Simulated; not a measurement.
# LaSi6, HSE06: a self-consistent calculation at fixed positions

Program: an electronic-structure code (development build), plane waves with its own PAW datasets. The cell is a known structure type with other elements put in, then strained and with its atoms displaced. It was generated, and needn't be a real material.

## Input

Lengths are in Å, energies in eV and positions fractional. Keys for the starting density, mixing and convergence are left out.

```yaml
crystal:
  lattice:
    - [4.909495, 0.00745, 0.027901]
    - [0.00745, 5.056215, 0.001048]
    - [0.027901, 0.001048, 5.133611]
  atoms:
    - { symbol: La, position: [0.000654, 0.985174, 0.987193] }
    - { symbol: Si, position: [0.512043, 0.47679, 0.195595] }
    - { symbol: Si, position: [0.48459, 0.480452, 0.793316] }
    - { symbol: Si, position: [0.218865, 0.489494, 0.4945] }
    - { symbol: Si, position: [0.791183, 0.504979, 0.490202] }
    - { symbol: Si, position: [0.505369, 0.200006, 0.517586] }
    - { symbol: Si, position: [0.476425, 0.796646, 0.526301] }
kpoints:
  mp_grid: { grid: [3, 3, 2], shift: [0, 0, 0] }
magnetization:
  spin_polarized: false
scf:
  occupations: { method: gaussian, width: 0.0529 }
hamiltonian:
  pseudopotentials: { kind: paw }
  xc: hse06
basis:
  ecutwfc: 420
```

## Result

The hybrid ran on the mesh above. Its free energy and density were then corrected to a 4×4×4 mesh, by adding the change that a PBE run showed between the two meshes.

- Free energy: -10059.8611 eV per cell, -1437.1230 eV per atom (its zero depends on the PAW datasets)
- Valence electrons: 35
- k-points at the start of the run: 10
- Spin: not polarised

Electrons near each atom are the smooth valence density's integral over a sphere (radii in Å: La 1.40, Si 1.40). The spheres may overlap, only waves up to 11 Å⁻¹ are summed, and the values aren't ionic charges.

| Atom | Electrons |
|---|---|
| La 1 | 8.02 |
| Si 2 | 4.54 |
| Si 3 | 4.86 |
| Si 4 | 4.98 |
| Si 5 | 4.70 |
| Si 6 | 4.89 |
| Si 7 | 4.64 |

Long-wave Fourier components of the smooth valence density, as its integral over the cell times exp(-iG·r), in electrons:

| h k l | d, Å | Re | Im |
|---|---|---|---|
| 0 0 1 | 5.133 | -1.63 | 1.15 |
| 0 1 0 | 5.056 | -1.64 | -0.11 |
| 1 0 0 | 4.909 | -1.98 | -0.43 |
| 0 1 1 | 3.603 | 6.33 | 1.09 |
| 0 1 -1 | 3.602 | 6.65 | -0.28 |
| 1 0 1 | 3.568 | 7.01 | 0.07 |
| 1 0 -1 | 3.528 | 6.11 | 0.35 |
| 1 1 0 | 3.527 | 6.64 | 0.92 |
| 1 -1 0 | 3.517 | 6.32 | -0.93 |
| 1 1 1 | 2.918 | 4.91 | 0.68 |
| 1 -1 1 | 2.912 | 4.95 | -0.14 |
| 1 1 -1 | 2.896 | 5.09 | 0.08 |
| 1 -1 -1 | 2.891 | 5.32 | -0.66 |
| 0 0 2 | 2.567 | 4.60 | 0.13 |

This state isn't known to be the ground state.
